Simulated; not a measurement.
# Ba2F2Co2Sb2, PBE +U: a self-consistent calculation at fixed positions

Program: an electronic-structure code (development build), plane waves with its own PAW datasets. The cell is a known structure type with other elements put in, then strained and with its atoms displaced. It was generated, and needn't be a real material.

## Input

Lengths are in Å, energies in eV and positions fractional. Keys for the starting density, mixing and convergence are left out.

```yaml
crystal:
  lattice:
    - [4.432891, 0.034413, 0.020763]
    - [0.034413, 4.43106, -0.038453]
    - [0.045746, -0.084722, 9.843224]
  atoms:
    - { symbol: Ba, position: [0.758304, 0.76609, 0.335868] }
    - { symbol: Ba, position: [0.252356, 0.253853, 0.64298] }
    - { symbol: F, position: [0.264097, 0.749465, 0.501147] }
    - { symbol: F, position: [0.735493, 0.251368, 0.506116] }
    - { symbol: Co, position: [0.251354, 0.792976, 0.004003] }
    - { symbol: Co, position: [0.756533, 0.28, 0.001828] }
    - { symbol: Sb, position: [0.258292, 0.244096, 0.157415] }
    - { symbol: Sb, position: [0.783066, 0.769601, 0.824319] }
kpoints:
  mp_grid: { grid: [4, 4, 2], shift: [0.5, 0.5, 0.0] }
magnetization:
  spin_polarized: true
scf:
  occupations: { method: gaussian, width: 0.0266 }
hamiltonian:
  pseudopotentials: { kind: paw }
  xc: pbe
  hubbard:
    projectors: all-electron-ortho-atomic
    sites: [{ species: Co, l: d, u_eff: 6.73 }]
basis:
  ecutwfc: 420
```

## Result

- Free energy: -36739.6309 eV per cell, -4592.4539 eV per atom (its zero depends on the PAW datasets)
- Energy extrapolated to zero smearing: -36739.6309 eV per cell
- Valence electrons: 98
- k-points at the start of the run: 16
- Spin: collinear
- Total spin moment of the cell: about 4.0 μB

Electrons near each atom are the smooth valence density's integral over a sphere (radii in Å: Ba 1.40, F 0.96, Co 1.39, Sb 1.40). The spheres may overlap, only waves up to 11 Å⁻¹ are summed, and the values aren't ionic charges. The spin moments are the program's own, from other spheres that don't overlap.

| Atom | Electrons | Spin moment, μB |
|---|---|---|
| Ba 1 | 7.33 | 0.00 |
| Ba 2 | 7.38 | 0.00 |
| F 3 | 6.69 | 0.00 |
| F 4 | 6.70 | 0.00 |
| Co 5 | 16.26 | 1.91 |
| Co 6 | 16.21 | 1.95 |
| Sb 7 | 13.24 | -0.01 |
| Sb 8 | 13.10 | -0.04 |

Long-wave Fourier components of the smooth valence density, as its integral over the cell times exp(-iG·r), in electrons:

| h k l | d, Å | Re | Im |
|---|---|---|---|
| 0 0 1 | 9.842 | 23.3 | -0.13 |
| 0 0 2 | 4.921 | 26.6 | -3.71 |
| 1 0 0 | 4.432 | 1.33 | -0.30 |
| 0 1 0 | 4.430 | 3.37 | -0.42 |
| 0 1 -1 | 4.066 | 11.8 | -1.05 |
| 1 0 1 | 4.056 | -8.33 | 1.58 |
| 1 0 -1 | 4.027 | 12.7 | -2.78 |
| 0 1 1 | 4.014 | -8.07 | -0.56 |
| 0 1 -2 | 3.321 | 23.9 | -4.03 |
| 1 0 2 | 3.309 | -25.5 | -0.45 |
| 0 0 3 | 3.281 | 3.57 | -2.34 |
| 1 0 -2 | 3.278 | 21.9 | -5.05 |
| 0 1 2 | 3.264 | -23.6 | -2.11 |
| 1 1 0 | 3.158 | 10.7 | -2.62 |

This state isn't known to be the ground state.
